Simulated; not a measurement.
# CuIr3B3, r2SCAN: a self-consistent calculation at fixed positions

Program: an electronic-structure code (development build), plane waves with its own PAW datasets. The system is an isolated atom, molecule or cluster in a periodic box.

## Input

Lengths are in Å, energies in eV and positions fractional. Keys for the starting density, mixing and convergence are left out.

```yaml
crystal:
  lattice:
    - [13.394909, 0.0, 0.0]
    - [0.0, 13.659062, 0.0]
    - [0.0, 0.0, 15.66129]
  atoms:
    - { symbol: Cu, position: [0.484976252, 0.44326768, 0.523596356], spin: -0.49 }
    - { symbol: Ir, position: [0.462290971, 0.619759643, 0.582787057], spin: 0.0 }
    - { symbol: B, position: [0.442965595, 0.569407572, 0.458004776] }
    - { symbol: Ir, position: [0.387738847, 0.478516566, 0.382511416], spin: 0.0 }
    - { symbol: B, position: [0.47291038, 0.380240357, 0.331628267] }
    - { symbol: B, position: [0.51095841, 0.500923662, 0.668371733] }
    - { symbol: Ir, position: [0.612261153, 0.401044215, 0.643198413], spin: 0.0 }
kpoints:
  mp_grid: { grid: [1, 1, 1], shift: [0.0, 0.0, 0.0] }
magnetization:
  spin_polarized: true
scf:
  occupations: { method: fermi_dirac }
  lower_state_search: "off"
hamiltonian:
  pseudopotentials: { kind: paw }
  xc: r2scan
total_charge: -1
basis:
  ecutwfc: 500
```

## Result

- Free energy: -42932.6929 eV per cell, -6133.2418 eV per atom (its zero depends on the PAW datasets)
- Valence electrons: 80
- Spin: collinear
- Total spin moment of the cell: about -2.0 μB

Electrons near each atom are the smooth valence density's integral over a sphere (radii in Å: Cu 1.40, Ir 1.40, B 1.15). The spheres may overlap, only waves up to 11 Å⁻¹ are summed, and the values aren't ionic charges. The spin moments are the program's own, from other spheres that don't overlap.

| Atom | Electrons | Spin moment, μB |
|---|---|---|
| Cu 1 | 18.49 | -0.04 |
| Ir 2 | 15.85 | -0.21 |
| B 3 | 3.04 | -0.01 |
| Ir 4 | 16.27 | -0.02 |
| B 5 | 2.47 | -0.07 |
| B 6 | 2.66 | 0.01 |
| Ir 7 | 15.80 | -0.64 |

Long-wave Fourier components of the smooth valence density, as its integral over the cell times exp(-iG·r), in electrons:

| h k l | d, Å | Re | Im |
|---|---|---|---|
| 0 0 1 | 15.661 | -61.8 | 12.2 |
| 0 1 0 | 13.659 | -67.6 | -7.84 |
| 1 0 0 | 13.395 | -68.9 | -6.95 |
| 0 1 1 | 10.294 | 52.5 | -4.11 |
| 0 1 -1 | 10.294 | 52.6 | 12.1 |
| 1 0 1 | 10.180 | 40.2 | -3.84 |
| 1 0 -1 | 10.180 | 68.1 | 18.6 |
| 1 1 0 | 9.564 | 64.9 | 12.6 |
| 1 -1 0 | 9.564 | 51.4 | 1.94 |
| 1 1 1 | 8.162 | -36.9 | 4.95 |
| 1 1 -1 | 8.162 | -64.1 | -24.4 |
| 1 -1 1 | 8.162 | -30.3 | -3.71 |
| 1 -1 -1 | 8.162 | -52.6 | -5.53 |
| 0 0 2 | 7.831 | 22.7 | -17.2 |

This state isn't known to be the ground state.
